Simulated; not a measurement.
# Yb4Te4, PBE: a self-consistent calculation at fixed positions

Program: an electronic-structure code (development build), plane waves with its own PAW datasets. The cell is disordered. It was generated, and needn't be a real material.

## Input

Lengths are in Å, energies in eV and positions fractional. Keys for the starting density, mixing and convergence are left out.

```yaml
crystal:
  lattice:
    - [6.600439, -0.065099, 0.730105]
    - [0.604636, 6.144692, -1.078779]
    - [0.205959, -1.062298, 6.632146]
  atoms:
    - { symbol: Yb, position: [0.700168, 0.915742, 0.609593] }
    - { symbol: Yb, position: [0.232035, 0.903172, 0.422948] }
    - { symbol: Yb, position: [0.342283, 0.573975, 0.743788] }
    - { symbol: Yb, position: [0.896547, 0.905117, 0.06559] }
    - { symbol: Te, position: [0.733768, 0.418191, 0.915484] }
    - { symbol: Te, position: [0.262991, 0.156181, 0.911595] }
    - { symbol: Te, position: [0.974314, 0.485265, 0.254701] }
    - { symbol: Te, position: [0.490999, 0.255709, 0.260166] }
kpoints:
  mp_grid: { grid: [3, 3, 3], shift: [0.0, 0.5, 0.5] }
magnetization:
  spin_polarized: false
scf:
  occupations: { method: fermi_dirac }
  lower_state_search: "off"
hamiltonian:
  pseudopotentials: { kind: paw }
  xc: pbe
basis:
  ecutwfc: 420
```

## Result

- Free energy: -83103.1591 eV per cell, -10387.8949 eV per atom (its zero depends on the PAW datasets)
- Energy extrapolated to zero smearing: -83102.9839 eV per cell
- Valence electrons: 160
- k-points at the start of the run: 14
- Spin: not polarised

Electrons near each atom are the smooth valence density's integral over a sphere (radii in Å: Yb 1.40, Te 1.40). The spheres may overlap, only waves up to 11 Å⁻¹ are summed, and the values aren't ionic charges.

| Atom | Electrons |
|---|---|
| Yb 1 | 22.01 |
| Yb 2 | 22.01 |
| Yb 3 | 21.99 |
| Yb 4 | 22.03 |
| Te 5 | 14.14 |
| Te 6 | 14.19 |
| Te 7 | 14.14 |
| Te 8 | 14.14 |

Long-wave Fourier components of the smooth valence density, as the integral over the cell of the density times exp(-iG·r), in electrons:

| h k l | d, Å | Re | Im |
|---|---|---|---|
| 1 0 0 | 6.527 | -1.57 | -4.43 |
| 0 0 1 | 6.268 | 5.63 | 3.17 |
| 0 1 0 | 5.891 | 15.9 | 11.3 |
| 0 1 -1 | 5.263 | -4.58 | -12.0 |
| 1 0 1 | 4.967 | 18.4 | -8.71 |
| 1 1 0 | 4.661 | 5.80 | 20.3 |
| 1 0 -1 | 4.177 | 13.9 | 36.6 |
| 1 -1 1 | 4.173 | -15.0 | 0.38 |
| 1 -1 0 | 4.133 | 10.1 | -9.09 |
| 1 1 -1 | 4.025 | 2.58 | -3.44 |
| 0 1 1 | 3.716 | -23.1 | -28.6 |
| 1 1 1 | 3.508 | 1.51 | 13.3 |
| 2 0 0 | 3.264 | -33.1 | 22.4 |
| 0 1 -2 | 3.256 | 23.0 | 26.5 |

This state isn't known to be the ground state.
